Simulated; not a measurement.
# Zn4P4Ca2, PBE: a self-consistent calculation at fixed positions

Program: an electronic-structure code (development build), plane waves with its own PAW datasets. The cell is disordered. It was generated, and needn't be a real material.

## Input

Lengths are in Å, energies in eV and positions fractional. Keys for the starting density, mixing and convergence are left out.

```yaml
crystal:
  lattice:
    - [5.972878, -0.518555, -0.310892]
    - [1.290197, 5.685329, -0.645001]
    - [0.929801, -0.152445, 5.857166]
  atoms:
    - { symbol: Zn, position: [0.565587, 0.957404, 0.399096] }
    - { symbol: Zn, position: [0.291018, 0.762729, 0.654378] }
    - { symbol: Zn, position: [0.642105, 0.353774, 0.25676] }
    - { symbol: Zn, position: [0.505835, 0.696172, 0.030525] }
    - { symbol: P, position: [0.393874, 0.130035, 0.030439] }
    - { symbol: P, position: [0.25402, 0.291857, 0.500025] }
    - { symbol: P, position: [0.188066, 0.47623, 0.918657] }
    - { symbol: P, position: [0.018564, 0.128781, 0.823036] }
    - { symbol: Ca, position: [0.046248, 0.898852, 0.233676] }
    - { symbol: Ca, position: [0.838895, 0.599169, 0.630238] }
kpoints:
  mp_grid: { grid: [3, 3, 3], shift: [0.5, 0.5, 0.0] }
magnetization:
  spin_polarized: false
scf:
  occupations: { method: fermi_dirac }
  lower_state_search: "off"
hamiltonian:
  pseudopotentials: { kind: paw }
  xc: pbe
basis:
  ecutwfc: 420
```

## Result

- Free energy: -19931.7846 eV per cell, -1993.1785 eV per atom (its zero depends on the PAW datasets)
- Energy extrapolated to zero smearing: -19931.6979 eV per cell
- Valence electrons: 88
- k-points at the start of the run: 14
- Spin: not polarised

Electrons near each atom are the smooth valence density's integral over a sphere (radii in Å: Zn 1.40, P 1.39, Ca 1.40). The spheres may overlap, only waves up to 11 Å⁻¹ are summed, and the values aren't ionic charges.

| Atom | Electrons |
|---|---|
| Zn 1 | 11.34 |
| Zn 2 | 11.30 |
| Zn 3 | 11.19 |
| Zn 4 | 11.31 |
| P 5 | 4.43 |
| P 6 | 4.36 |
| P 7 | 4.58 |
| P 8 | 4.34 |
| Ca 9 | 8.51 |
| Ca 10 | 8.50 |

Long-wave Fourier components of the smooth valence density, as its integral over the cell times exp(-iG·r), in electrons:

| h k l | d, Å | Re | Im |
|---|---|---|---|
| 1 0 0 | 5.899 | -15.7 | -2.87 |
| 0 0 1 | 5.859 | -4.45 | -7.89 |
| 0 1 0 | 5.768 | 1.59 | 14.9 |
| 1 1 0 | 4.481 | 6.76 | -9.93 |
| 1 0 1 | 4.438 | 10.5 | 7.55 |
| 0 1 -1 | 4.371 | 4.34 | 7.16 |
| 1 0 -1 | 3.923 | -14.8 | -13.7 |
| 0 1 1 | 3.891 | -14.9 | -8.86 |
| 1 -1 0 | 3.841 | -7.40 | -2.41 |
| 1 1 1 | 3.565 | 15.3 | -11.7 |
| 1 1 -1 | 3.554 | 2.51 | 0.77 |
| 1 -1 1 | 3.472 | 3.69 | 2.67 |
| 1 -1 -1 | 3.003 | 18.8 | 9.71 |
| 2 0 0 | 2.949 | 6.29 | -8.82 |

This state isn't known to be the ground state.
